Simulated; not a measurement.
# Br4Au4, PBE: a self-consistent calculation at fixed positions

Program: an electronic-structure code (development build), plane waves with its own PAW datasets. The cell matches entry 1510610 of the Crystallography Open Database, at 0.976 times its volume per atom.

## Input

Lengths are in Å, energies in eV and positions fractional. Keys for the starting density, mixing and convergence are left out.

```yaml
crystal:
  lattice:
    - [4.26117207, 0.0, 0.0]
    - [0.0, 4.26117207, 0.0]
    - [0.0, 0.0, 12.04753164]
  atoms:
    - { symbol: Br, position: [0.25, 0.25, 0.157] }
    - { symbol: Br, position: [0.25, 0.25, 0.657] }
    - { symbol: Br, position: [0.75, 0.75, 0.343] }
    - { symbol: Br, position: [0.75, 0.75, 0.843] }
    - { symbol: Au, position: [0.0, 0.0, 0.0] }
    - { symbol: Au, position: [0.5, 0.0, 0.5] }
    - { symbol: Au, position: [0.5, 0.5, 0.0] }
    - { symbol: Au, position: [0.0, 0.5, 0.5] }
kpoints:
  mp_grid: { grid: [4, 4, 2], shift: [0.0, 0.0, 0.5] }
magnetization:
  spin_polarized: false
scf:
  occupations: { method: fermi_dirac }
hamiltonian:
  pseudopotentials: { kind: paw }
  xc: pbe
basis:
  ecutwfc: 420
```

## Result

- Free energy: -63730.7619 eV per cell, -7966.3452 eV per atom (its zero depends on the PAW datasets)
- Energy extrapolated to zero smearing: -63730.7619 eV per cell
- Valence electrons: 104
- k-points at the start of the run: 6
- Spin: not polarised

Electrons near each atom are the smooth valence density's integral over a sphere (radii in Å: Br 1.40, Au 1.40). The spheres may overlap, only waves up to 11 Å⁻¹ are summed, and the values aren't ionic charges.

| Atom | Electrons |
|---|---|
| Br 1 | 6.20 |
| Br 2 | 6.20 |
| Br 3 | 6.20 |
| Br 4 | 6.20 |
| Au 5 | 17.88 |
| Au 6 | 17.88 |
| Au 7 | 17.88 |
| Au 8 | 17.88 |

Long-wave Fourier components of the smooth valence density, as its integral over the cell times exp(-iG·r), in electrons:

| h k l | d, Å | Re | Im |
|---|---|---|---|
| 0 0 2 | 6.024 | 57.9 | 0.00 |
| 0 1 2 | 3.479 | -13.0 | 0.00 |
| 0 1 -2 | 3.479 | 13.0 | 0.00 |
| 1 0 2 | 3.479 | -13.0 | 0.00 |
| 1 0 -2 | 3.479 | 13.0 | 0.00 |
| 1 1 0 | 3.013 | -11.1 | 0.00 |
| 1 -1 0 | 3.013 | 11.1 | 0.00 |
| 0 0 4 | 3.012 | 39.1 | 0.00 |
| 1 1 1 | 2.923 | 45.6 | 0.00 |
| 1 1 -1 | 2.923 | 45.6 | 0.00 |
| 1 -1 1 | 2.923 | 45.6 | 0.00 |
| 1 -1 -1 | 2.923 | 45.6 | 0.00 |
| 1 1 2 | 2.695 | 3.53 | 0.00 |
| 1 1 -2 | 2.695 | 3.53 | 0.00 |

This state isn't known to be the ground state.
